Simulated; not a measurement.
# Cl2Mg, r2SCAN: a self-consistent calculation at fixed positions

Program: an electronic-structure code (development build), plane waves with its own PAW datasets. The cell matches entry 8103685 of the Crystallography Open Database, at 0.976 times its volume per atom.

## Input

Lengths are in Å, energies in eV and positions fractional. Keys for the starting density, mixing and convergence are left out.

```yaml
crystal:
  lattice:
    - [3.61193638, 0.0, 0.0]
    - [-1.80596819, 3.12803016, 0.0]
    - [0.0, 0.0, 5.8796888]
  atoms:
    - { symbol: Cl, position: [0.3333, 0.6667, 0.23] }
    - { symbol: Cl, position: [0.6667, 0.3333, 0.77] }
    - { symbol: Mg, position: [0.0, 0.0, 0.0] }
kpoints:
  mp_grid: { grid: [6, 6, 3], shift: [0.0, 0.0, 0.0] }
magnetization:
  spin_polarized: false
scf:
  occupations: { method: cold, width: 0.0109 }
  lower_state_search: "off"
hamiltonian:
  pseudopotentials: { kind: paw }
  xc: r2scan
basis:
  ecutwfc: 500
```

## Result

- Free energy: -4099.9235 eV per cell, -1366.6412 eV per atom (its zero depends on the PAW datasets)
- Energy extrapolated to zero smearing: -4099.9235 eV per cell
- Valence electrons: 24
- k-points at the start of the run: 34
- Spin: not polarised

Electrons near each atom are the smooth valence density's integral over a sphere (radii in Å: Cl 1.28, Mg 1.40). The spheres may overlap, only waves up to 11 Å⁻¹ are summed, and the values aren't ionic charges.

| Atom | Electrons |
|---|---|
| Cl 1 | 6.31 |
| Cl 2 | 6.31 |
| Mg 3 | 9.06 |

Long-wave Fourier components of the smooth valence density, as its integral over the cell times exp(-iG·r), in electrons:

| h k l | d, Å | Re | Im |
|---|---|---|---|
| 0 0 1 | 5.880 | 10.2 | 0.00 |
| 1 0 0 | 3.128 | 3.41 | 0.00 |
| 0 1 0 | 3.128 | 3.41 | 0.00 |
| 1 -1 0 | 3.128 | 3.40 | 0.00 |
| 0 0 2 | 2.940 | 0.45 | 0.00 |
| 1 0 1 | 2.761 | 1.03 | 0.00 |
| 1 0 -1 | 2.761 | 11.7 | 0.00 |
| 0 1 1 | 2.761 | 11.7 | 0.00 |
| 0 1 -1 | 2.761 | 1.03 | 0.00 |
| 1 -1 1 | 2.761 | 11.7 | 0.00 |
| 1 -1 -1 | 2.761 | 1.03 | 0.00 |
| 1 0 2 | 2.142 | 6.80 | 0.00 |
| 1 0 -2 | 2.142 | 8.56 | 0.00 |
| 0 1 2 | 2.142 | 8.56 | 0.00 |

This state isn't known to be the ground state.
